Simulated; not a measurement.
# YRh3B, a composed functional: a self-consistent calculation at fixed positions

Program: an electronic-structure code (development build), plane waves with its own PAW datasets. The cell is strained, with displaced atoms. It was generated, and needn't be a real material.

## Input

Lengths are in Å, energies in eV and positions fractional. Keys for the starting density, mixing and convergence are left out.

```yaml
crystal:
  lattice:
    - [4.231857, -0.009513, -0.001521]
    - [-0.009513, 4.241347, 0.00515]
    - [-0.001521, 0.00515, 4.242429]
  atoms:
    - { symbol: "Y", position: [0.004958, 0.987613, 0.998422] }
    - { symbol: Rh, position: [0.00822, 0.500079, 0.497803] }
    - { symbol: Rh, position: [0.487, 0.998178, 0.510741] }
    - { symbol: Rh, position: [0.501826, 0.525652, 0.993495] }
    - { symbol: B, position: [0.508507, 0.504602, 0.486544] }
kpoints:
  mp_grid: { grid: [4, 4, 4], shift: [0.5, 0.0, 0.0] }
magnetization:
  spin_polarized: false
scf:
  occupations: { method: fermi_dirac, width: 0.1348 }
  lower_state_search: "off"
hamiltonian:
  pseudopotentials: { kind: paw }
  xc: { exchange: r2scan, correlation: pbe }
basis:
  ecutwfc: 500
```

## Result

- Free energy: -23263.9159 eV per cell, -4652.7832 eV per atom (its zero depends on the PAW datasets)
- Energy extrapolated to zero smearing: -23263.8231 eV per cell
- Valence electrons: 65
- k-points at the start of the run: 32
- Spin: not polarised

Electrons near each atom are the smooth valence density's integral over a sphere (radii in Å: Y 1.40, Rh 1.40, B 1.15). The spheres may overlap, only waves up to 11 Å⁻¹ are summed, and the values aren't ionic charges.

| Atom | Electrons |
|---|---|
| Y 1 | 8.91 |
| Rh 2 | 16.43 |
| Rh 3 | 16.43 |
| Rh 4 | 16.44 |
| B 5 | 3.30 |

Long-wave Fourier components of the smooth valence density, as its integral over the cell times exp(-iG·r), in electrons:

| h k l | d, Å | Re | Im |
|---|---|---|---|
| 0 0 1 | 4.242 | -8.10 | 1.17 |
| 0 1 0 | 4.241 | -7.98 | 2.95 |
| 1 0 0 | 4.232 | -8.10 | -1.75 |
| 0 1 1 | 3.003 | -4.14 | 2.59 |
| 1 -1 0 | 3.002 | -4.32 | 0.79 |
| 1 0 -1 | 2.997 | -4.31 | 2.45 |
| 0 1 -1 | 2.996 | -3.98 | 1.35 |
| 1 0 1 | 2.995 | -4.20 | 0.18 |
| 1 1 0 | 2.989 | -4.31 | -2.15 |
| 1 -1 -1 | 2.453 | 29.2 | 1.22 |
| 1 -1 1 | 2.448 | 29.1 | 0.90 |
| 1 1 1 | 2.445 | 29.2 | -1.04 |
| 1 1 -1 | 2.442 | 28.9 | -0.73 |
| 0 0 2 | 2.121 | 25.5 | 0.00 |

This state isn't known to be the ground state.
